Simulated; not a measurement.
# CeN, BLYP: a self-consistent calculation at fixed positions

Program: an electronic-structure code (development build), plane waves with its own PAW datasets. The cell is a known structure type with other elements put in, at an estimated volume. It was generated, and needn't be a real material.

## Input

Lengths are in Å, energies in eV and positions fractional. Keys for the starting density, mixing and convergence are left out.

```yaml
crystal:
  lattice:
    - [0.0, 2.606458, 2.606458]
    - [2.606458, 0.0, 2.606458]
    - [2.606458, 2.606458, 0.0]
  atoms:
    - { symbol: Ce, position: [0.0, 0.0, 0.0] }
    - { symbol: "N", position: [0.5, 0.5, 0.5] }
kpoints:
  mp_grid: { grid: [6, 6, 6], shift: [0.0, 0.0, 0.0] }
magnetization:
  spin_polarized: false
scf:
  occupations: { method: fermi_dirac }
  lower_state_search: "off"
hamiltonian:
  pseudopotentials: { kind: paw }
  xc: blyp
basis:
  ecutwfc: 420
```

## Result

- Free energy: -6983.1940 eV per cell, -3491.5970 eV per atom (its zero depends on the PAW datasets)
- Energy extrapolated to zero smearing: -6983.1248 eV per cell
- Valence electrons: 17
- k-points at the start of the run: 16
- Spin: not polarised

Electrons near each atom are the smooth valence density's integral over a sphere (radii in Å: Ce 1.40, N 1.02). The spheres may overlap, only waves up to 11 Å⁻¹ are summed, and the values aren't ionic charges.

| Atom | Electrons |
|---|---|
| Ce 1 | 9.35 |
| N 2 | 4.75 |

Long-wave Fourier components of the smooth valence density, as its integral over the cell times exp(-iG·r), in electrons:

| h k l | d, Å | Re | Im |
|---|---|---|---|
| 0 0 1 | 3.010 | 1.09 | 0.00 |
| 0 1 0 | 3.010 | 1.09 | 0.00 |
| 1 0 0 | 3.010 | 1.09 | 0.00 |
| 1 1 1 | 3.010 | 1.09 | 0.00 |
| 0 1 1 | 2.607 | 6.57 | 0.00 |
| 1 0 1 | 2.607 | 6.57 | 0.00 |
| 1 1 0 | 2.607 | 6.57 | 0.00 |
| 1 2 1 | 1.843 | 2.66 | 0.00 |
| 2 1 1 | 1.843 | 2.66 | 0.00 |
| 0 1 -1 | 1.843 | 2.66 | 0.00 |
| 1 0 -1 | 1.843 | 2.66 | 0.00 |
| 1 1 2 | 1.843 | 2.66 | 0.00 |
| 1 -1 0 | 1.843 | 2.66 | 0.00 |
| 1 2 2 | 1.572 | -1.08 | 0.00 |

This state isn't known to be the ground state.
